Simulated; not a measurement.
# MgGa7N8, PBE: a self-consistent calculation at fixed positions

Program: an electronic-structure code (development build), plane waves with its own PAW datasets. The cell is a crystal's, with a point defect. It was generated, and needn't be a real material.

## Input

Lengths are in Å, energies in eV and positions fractional. Keys for the starting density, mixing and convergence are left out.

```yaml
crystal:
  lattice:
    - [0.0, 4.47674817, 4.47674817]
    - [4.47674817, 0.0, 4.47674817]
    - [4.47674817, 4.47674817, 0.0]
  atoms:
    - { symbol: Mg, position: [0.0, 0.0, 0.0] }
    - { symbol: Ga, position: [0.0, 0.0, 0.5] }
    - { symbol: Ga, position: [0.0, 0.5, 0.0] }
    - { symbol: Ga, position: [0.0, 0.5, 0.5] }
    - { symbol: Ga, position: [0.5, 0.0, 0.0] }
    - { symbol: Ga, position: [0.5, 0.0, 0.5] }
    - { symbol: Ga, position: [0.5, 0.5, 0.0] }
    - { symbol: Ga, position: [0.5, 0.5, 0.5] }
    - { symbol: "N", position: [0.131761312, 0.131761312, 0.131761312], spin: 1.0 }
    - { symbol: "N", position: [0.131761312, 0.131761312, 0.604716065], spin: 1.0 }
    - { symbol: "N", position: [0.131761312, 0.604716065, 0.131761312], spin: 1.0 }
    - { symbol: "N", position: [0.125, 0.625, 0.625] }
    - { symbol: "N", position: [0.604716065, 0.131761312, 0.131761312], spin: 1.0 }
    - { symbol: "N", position: [0.625, 0.125, 0.625] }
    - { symbol: "N", position: [0.625, 0.625, 0.125] }
    - { symbol: "N", position: [0.625, 0.625, 0.625] }
kpoints:
  mp_grid: { grid: [4, 4, 4], shift: [0.0, 0.0, 0.0] }
magnetization:
  spin_polarized: true
scf:
  occupations: { method: fermi_dirac }
hamiltonian:
  pseudopotentials: { kind: paw }
  xc: pbe
basis:
  ecutwfc: 420
```

## Result

- Free energy: -31482.4963 eV per cell, -1967.6560 eV per atom (its zero depends on the PAW datasets)
- Energy extrapolated to zero smearing: -31482.4217 eV per cell
- Valence electrons: 141
- k-points at the start of the run: 8
- Spin: collinear, with every site's spin moment under 0.01 μB

Electrons near each atom are the smooth valence density's integral over a sphere (radii in Å: Mg 1.40, Ga 1.40, N 1.02). The spheres may overlap, only waves up to 11 Å⁻¹ are summed, and the values aren't ionic charges.

| Atom | Electrons |
|---|---|
| Mg 1 | 9.88 |
| Ga 2 | 13.17 |
| Ga 3 | 13.17 |
| Ga 4 | 13.17 |
| Ga 5 | 13.17 |
| Ga 6 | 13.17 |
| Ga 7 | 13.17 |
| Ga 8 | 13.09 |
| N 9 | 5.02 |
| N 10 | 5.02 |
| N 11 | 5.02 |
| N 12 | 5.02 |
| N 13 | 5.02 |
| N 14 | 5.02 |
| N 15 | 5.02 |
| N 16 | 5.02 |

Long-wave Fourier components of the smooth valence density, as its integral over the cell times exp(-iG·r), in electrons:

| h k l | d, Å | Re | Im |
|---|---|---|---|
| 0 0 1 | 5.169 | -3.29 | -0.89 |
| 0 1 0 | 5.169 | -3.29 | -0.89 |
| 1 0 0 | 5.169 | -3.29 | -0.89 |
| 1 1 1 | 5.169 | -3.29 | 0.89 |
| 0 1 1 | 4.477 | -3.90 | 0.00 |
| 1 0 1 | 4.477 | -3.90 | 0.00 |
| 1 1 0 | 4.477 | -3.90 | 0.00 |
| 1 2 1 | 3.166 | -1.83 | 0.00 |
| 2 1 1 | 3.166 | -1.83 | 0.00 |
| 0 1 -1 | 3.166 | -1.83 | 0.00 |
| 1 0 -1 | 3.166 | -1.83 | 0.00 |
| 1 1 2 | 3.166 | -1.83 | 0.00 |
| 1 -1 0 | 3.166 | -1.83 | 0.00 |
| 0 1 2 | 2.700 | -1.84 | 0.28 |

This state isn't known to be the ground state.
